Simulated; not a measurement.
# BiSb, a composed functional: a self-consistent calculation at fixed positions

Program: an electronic-structure code (development build), plane waves with its own PAW datasets. The cell is a known structure type with other elements put in, at an estimated volume. It was generated, and needn't be a real material.

## Input

Lengths are in Å, energies in eV and positions fractional. Keys for the starting density, mixing and convergence are left out.

```yaml
crystal:
  lattice:
    - [3.95012, 0.0, 0.0]
    - [0.0, 3.95012, 0.0]
    - [0.0, 0.0, 3.95012]
  atoms:
    - { symbol: Bi, position: [0.0, 0.0, 0.0] }
    - { symbol: Sb, position: [0.5, 0.5, 0.5] }
kpoints:
  mp_grid: { grid: [3, 3, 3], shift: [0, 0, 0] }
magnetization:
  spin_polarized: false
scf:
  occupations: { method: fermi_dirac }
hamiltonian:
  pseudopotentials: { kind: paw }
  xc: { preset: r2scan0, exx: 0.364 }
basis:
  ecutwfc: 500
```

## Result

The hybrid ran on the mesh above. Its free energy and density were then corrected to a 5×5×5 mesh, by adding the change that an r2SCAN run showed between the two meshes.

- Free energy: -18905.3610 eV per cell, -9452.6805 eV per atom (its zero depends on the PAW datasets)
- Valence electrons: 30
- k-points at the start of the run: 4
- Spin: not polarised

Electrons near each atom are the smooth valence density's integral over a sphere (radii in Å: Bi 1.40, Sb 1.40). The spheres may overlap, only waves up to 11 Å⁻¹ are summed, and the values aren't ionic charges.

| Atom | Electrons |
|---|---|
| Bi 1 | 12.62 |
| Sb 2 | 12.87 |

Long-wave Fourier components of the smooth valence density, as its integral over the cell times exp(-iG·r), in electrons:

| h k l | d, Å | Re | Im |
|---|---|---|---|
| 0 0 1 | 3.950 | -0.71 | 0.00 |
| 0 1 0 | 3.950 | -0.71 | 0.00 |
| 1 0 0 | 3.950 | -0.71 | 0.00 |
| 0 1 1 | 2.793 | 15.5 | 0.00 |
| 0 1 -1 | 2.793 | 15.5 | 0.00 |
| 1 0 1 | 2.793 | 15.5 | 0.00 |
| 1 0 -1 | 2.793 | 15.5 | 0.00 |
| 1 1 0 | 2.793 | 15.5 | 0.00 |
| 1 -1 0 | 2.793 | 15.5 | 0.00 |
| 1 1 1 | 2.281 | -1.27 | 0.00 |
| 1 1 -1 | 2.281 | -1.27 | 0.00 |
| 1 -1 1 | 2.281 | -1.27 | 0.00 |
| 1 -1 -1 | 2.281 | -1.27 | 0.00 |
| 0 0 2 | 1.975 | 10.0 | 0.00 |

This state isn't known to be the ground state.
